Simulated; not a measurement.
# Be2As2O8, a composed functional: a self-consistent calculation at fixed positions

Program: an electronic-structure code (development build), plane waves with its own PAW datasets. The cell is a known structure type with other elements put in, at an estimated volume. It was generated, and needn't be a real material.

## Input

Lengths are in Å, energies in eV and positions fractional. Keys for the starting density, mixing and convergence are left out.

```yaml
crystal:
  lattice:
    - [-3.211579, 3.211579, 2.877896]
    - [3.211579, -3.211579, 2.877896]
    - [3.211579, 3.211579, -2.877896]
  atoms:
    - { symbol: Be, position: [0.875, 0.125, 0.75] }
    - { symbol: Be, position: [0.125, 0.875, 0.25] }
    - { symbol: As, position: [0.625, 0.375, 0.25] }
    - { symbol: As, position: [0.375, 0.625, 0.75] }
    - { symbol: O, position: [0.6322, 0.1989, 0.4333] }
    - { symbol: O, position: [0.1989, 0.2656, 0.5667] }
    - { symbol: O, position: [0.2656, 0.1989, 0.0667] }
    - { symbol: O, position: [0.1989, 0.6322, 0.9333] }
    - { symbol: O, position: [0.3678, 0.8011, 0.5667] }
    - { symbol: O, position: [0.8011, 0.3678, 0.0667] }
    - { symbol: O, position: [0.7344, 0.8011, 0.9333] }
    - { symbol: O, position: [0.8011, 0.7344, 0.4333] }
kpoints:
  mp_grid: { grid: [4, 4, 4], shift: [0.5, 0.5, 0.5] }
magnetization:
  spin_polarized: false
scf:
  occupations: { method: fermi_dirac }
  lower_state_search: "off"
hamiltonian:
  pseudopotentials: { kind: paw }
  xc: { exchange: r2scan, correlation: pbe }
basis:
  ecutwfc: 500
```

## Result

- Free energy: -14451.2979 eV per cell, -1204.2748 eV per atom (its zero depends on the PAW datasets)
- Energy extrapolated to zero smearing: -14451.1283 eV per cell
- Valence electrons: 82
- k-points at the start of the run: 11
- Spin: not polarised

Electrons near each atom are the smooth valence density's integral over a sphere (radii in Å: Be 1.31, As 1.40, O 0.95). The spheres may overlap, only waves up to 11 Å⁻¹ are summed, and the values aren't ionic charges.

| Atom | Electrons |
|---|---|
| Be 1 | 1.38 |
| Be 2 | 1.38 |
| As 3 | 19.23 |
| As 4 | 19.23 |
| O 5 | 5.95 |
| O 6 | 5.95 |
| O 7 | 5.95 |
| O 8 | 5.95 |
| O 9 | 5.95 |
| O 10 | 5.95 |
| O 11 | 5.95 |
| O 12 | 5.95 |

Long-wave Fourier components of the smooth valence density, as its integral over the cell times exp(-iG·r), in electrons:

| h k l | d, Å | Re | Im |
|---|---|---|---|
| 0 1 0 | 4.287 | -16.9 | 0.00 |
| 0 1 -1 | 4.287 | 16.9 | 0.00 |
| 1 0 0 | 4.287 | -16.9 | 0.00 |
| 1 0 -1 | 4.287 | -16.9 | 0.00 |
| 1 -1 1 | 3.212 | -27.2 | 0.00 |
| 1 -1 -1 | 3.212 | 27.2 | 0.00 |
| 0 1 1 | 2.570 | -22.0 | 0.00 |
| 0 1 -2 | 2.570 | 22.0 | 0.00 |
| 1 0 1 | 2.570 | 22.0 | 0.00 |
| 1 0 -2 | 2.570 | 22.0 | 0.00 |
| 1 -2 0 | 2.570 | 22.0 | 0.00 |
| 1 -2 1 | 2.570 | 22.0 | 0.00 |
| 2 -1 0 | 2.570 | 22.0 | 0.00 |
| 2 -1 -1 | 2.570 | -22.0 | 0.00 |

This state isn't known to be the ground state.
